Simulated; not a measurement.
# Sn, PBE: a self-consistent calculation at fixed positions

Program: an electronic-structure code (development build), plane waves with its own PAW datasets. The system is an isolated atom, molecule or cluster in a periodic box.

## Input

Lengths are in Å, energies in eV and positions fractional. Keys for the starting density, mixing and convergence are left out.

```yaml
crystal:
  lattice:
    - [6.946092, 0.0, 0.0]
    - [0.0, 9.397897, 0.0]
    - [0.0, 0.0, 6.276747]
  atoms:
    - { symbol: Sn, position: [0.526318, 0.535724, 0.046224] }
kpoints:
  mp_grid: { grid: [1, 1, 1], shift: [0.0, 0.0, 0.0] }
magnetization:
  spin_polarized: false
scf:
  occupations: { method: fermi_dirac }
  lower_state_search: "off"
hamiltonian:
  pseudopotentials: { kind: paw }
  xc: pbe
basis:
  ecutwfc: 420
```

## Result

- Free energy: -6020.6588 eV per cell, -6020.6588 eV per atom (its zero depends on the PAW datasets)
- Energy extrapolated to zero smearing: -6020.4745 eV per cell
- Valence electrons: 14
- k-points at the start of the run: 1
- Spin: not polarised

Electrons near each atom are the smooth valence density's integral over a sphere (radii in Å: Sn 1.40). The spheres may overlap, only waves up to 11 Å⁻¹ are summed, and the values aren't ionic charges.

| Atom | Electrons |
|---|---|
| Sn 1 | 11.96 |

Long-wave Fourier components of the smooth valence density, as its integral over the cell times exp(-iG·r), in electrons:

| h k l | d, Å | Re | Im |
|---|---|---|---|
| 0 1 0 | 9.398 | -12.6 | 2.88 |
| 1 0 0 | 6.946 | -12.1 | 2.02 |
| 0 0 1 | 6.277 | 11.6 | -3.45 |
| 1 1 0 | 5.586 | 10.6 | -4.37 |
| 1 -1 0 | 5.586 | 11.5 | 0.68 |
| 0 1 1 | 5.220 | -9.84 | 5.56 |
| 0 1 -1 | 5.220 | -11.3 | -0.74 |
| 0 2 0 | 4.699 | 9.57 | -4.61 |
| 1 0 1 | 4.657 | -9.70 | 4.76 |
| 1 0 -1 | 4.657 | -10.7 | -1.35 |
| 1 1 1 | 4.173 | 7.93 | -6.41 |
| 1 1 -1 | 4.173 | 10.1 | -1.01 |
| 1 -1 1 | 4.173 | 9.92 | -2.34 |
| 1 -1 -1 | 4.173 | 9.58 | 3.49 |

This state isn't known to be the ground state.
